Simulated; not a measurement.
# Se4Pd2, r2SCAN with spin-orbit coupling: a self-consistent calculation at fixed positions

Program: an electronic-structure code (development build), plane waves with its own PAW datasets. The cell is a known structure type with other elements put in, at an estimated volume. It was generated, and needn't be a real material.

## Input

Lengths are in Å, energies in eV and positions fractional. Keys for the starting density, mixing and convergence are left out.

```yaml
crystal:
  lattice:
    - [0.0, 0.0, 5.251465]
    - [3.400684, -3.400684, 2.625733]
    - [3.400684, 3.400684, -2.625733]
  atoms:
    - { symbol: Se, position: [0.658, 0.5, 0.816] }
    - { symbol: Se, position: [0.158, 0.184, 0.5] }
    - { symbol: Se, position: [0.342, 0.5, 0.184] }
    - { symbol: Se, position: [0.842, 0.816, 0.5] }
    - { symbol: Pd, position: [0.25, 0.0, 0.0] }
    - { symbol: Pd, position: [0.75, 0.0, 0.0] }
kpoints:
  mp_grid: { grid: [4, 4, 4], shift: [0.0, 0.0, 0.0] }
magnetization:
  noncollinear: true
  spin_orbit: true
scf:
  occupations: { method: fermi_dirac }
hamiltonian:
  pseudopotentials: { kind: paw_fr }
  xc: r2scan
basis:
  ecutwfc: 500
```

## Result

- Free energy: -35854.1520 eV per cell, -5975.6920 eV per atom (its zero depends on the PAW datasets)
- Energy extrapolated to zero smearing: -35854.0697 eV per cell
- Valence electrons: 100
- k-points at the start of the run: 64 (the crystal's symmetry wasn't imposed)
- Spin: spinor wavefunctions, with every site's spin moment under 0.01 μB

Electrons near each atom are the smooth valence density's integral over a sphere (radii in Å: Se 1.40, Pd 1.40). The spheres may overlap, only waves up to 11 Å⁻¹ are summed, and the values aren't ionic charges.

| Atom | Electrons |
|---|---|
| Se 1 | 14.70 |
| Se 2 | 14.70 |
| Se 3 | 14.70 |
| Se 4 | 14.70 |
| Pd 5 | 17.13 |
| Pd 6 | 17.13 |

Long-wave Fourier components of the smooth valence density, as the integral over the cell of the density times exp(-iG·r), in electrons:

| h k l | d, Å | Re | Im |
|---|---|---|---|
| 0 0 1 | 4.809 | 13.9 | 0.00 |
| 0 1 0 | 4.809 | 13.9 | 0.00 |
| 0 1 1 | 3.401 | 6.72 | 0.00 |
| 0 1 -1 | 3.401 | 6.72 | 0.00 |
| 1 1 -2 | 2.632 | -30.2 | 0.00 |
| 1 2 -1 | 2.632 | 30.2 | 0.00 |
| 1 0 -2 | 2.632 | 30.2 | 0.00 |
| 1 2 0 | 2.632 | -30.2 | 0.00 |
| 1 1 1 | 2.632 | 30.2 | 0.00 |
| 1 -1 -1 | 2.632 | -30.2 | 0.00 |
| 1 0 1 | 2.632 | -30.2 | 0.00 |
| 1 -1 0 | 2.632 | 30.2 | 0.00 |
| 2 1 -1 | 2.626 | 18.6 | 0.00 |
| 0 0 2 | 2.405 | 24.9 | 0.00 |

This state isn't known to be the ground state.
